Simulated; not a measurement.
# YAs, a composed functional: a self-consistent calculation at fixed positions

Program: an electronic-structure code (development build), plane waves with its own PAW datasets. The cell is a known structure type with other elements put in, then strained and with its atoms displaced. It was generated, and needn't be a real material.

## Input

Lengths are in Å, energies in eV and positions fractional. Keys for the starting density, mixing and convergence are left out.

```yaml
crystal:
  lattice:
    - [-0.038943, 3.011094, 2.936977]
    - [2.753067, 0.097046, 2.800989]
    - [2.776132, 2.898171, 0.07398]
  atoms:
    - { symbol: "Y", position: [0.000287, 0.035756, 0.985608] }
    - { symbol: As, position: [0.505311, 0.49398, 0.489356] }
kpoints:
  mp_grid: { grid: [5, 6, 6], shift: [0.5, 0.0, 0.0] }
magnetization:
  spin_polarized: false
scf:
  occupations: { method: fermi_dirac }
  lower_state_search: "off"
hamiltonian:
  pseudopotentials: { kind: paw }
  xc: { exchange: r2scan, correlation: pbesol }
basis:
  ecutwfc: 500
```

## Result

- Free energy: -8740.4530 eV per cell, -4370.2265 eV per atom (its zero depends on the PAW datasets)
- Energy extrapolated to zero smearing: -8740.4505 eV per cell
- Valence electrons: 26
- k-points at the start of the run: 92
- Spin: not polarised

Electrons near each atom are the smooth valence density's integral over a sphere (radii in Å: Y 1.40, As 1.40). The spheres may overlap, only waves up to 11 Å⁻¹ are summed, and the values aren't ionic charges.

| Atom | Electrons |
|---|---|
| Y 1 | 8.89 |
| As 2 | 14.45 |

Long-wave Fourier components of the smooth valence density, as its integral over the cell times exp(-iG·r), in electrons:

| h k l | d, Å | Re | Im |
|---|---|---|---|
| 1 0 0 | 3.387 | -5.06 | 0.36 |
| 1 1 1 | 3.324 | -5.08 | -1.58 |
| 0 0 1 | 3.217 | -5.00 | -0.20 |
| 0 1 0 | 3.180 | -5.13 | -1.66 |
| 1 0 1 | 2.900 | 15.0 | 0.78 |
| 1 1 0 | 2.826 | 14.5 | -1.03 |
| 0 1 1 | 2.784 | 14.3 | 0.39 |
| 2 1 1 | 2.102 | 10.6 | -0.14 |
| 1 -1 0 | 2.013 | 9.92 | 0.12 |
| 1 0 -1 | 2.005 | 9.88 | -0.98 |
| 1 1 2 | 2.004 | 9.88 | 0.86 |
| 1 2 1 | 1.962 | 9.44 | -0.20 |
| 0 1 -1 | 1.954 | 9.50 | -1.04 |
| 2 0 1 | 1.780 | -3.99 | 0.20 |

This state isn't known to be the ground state.
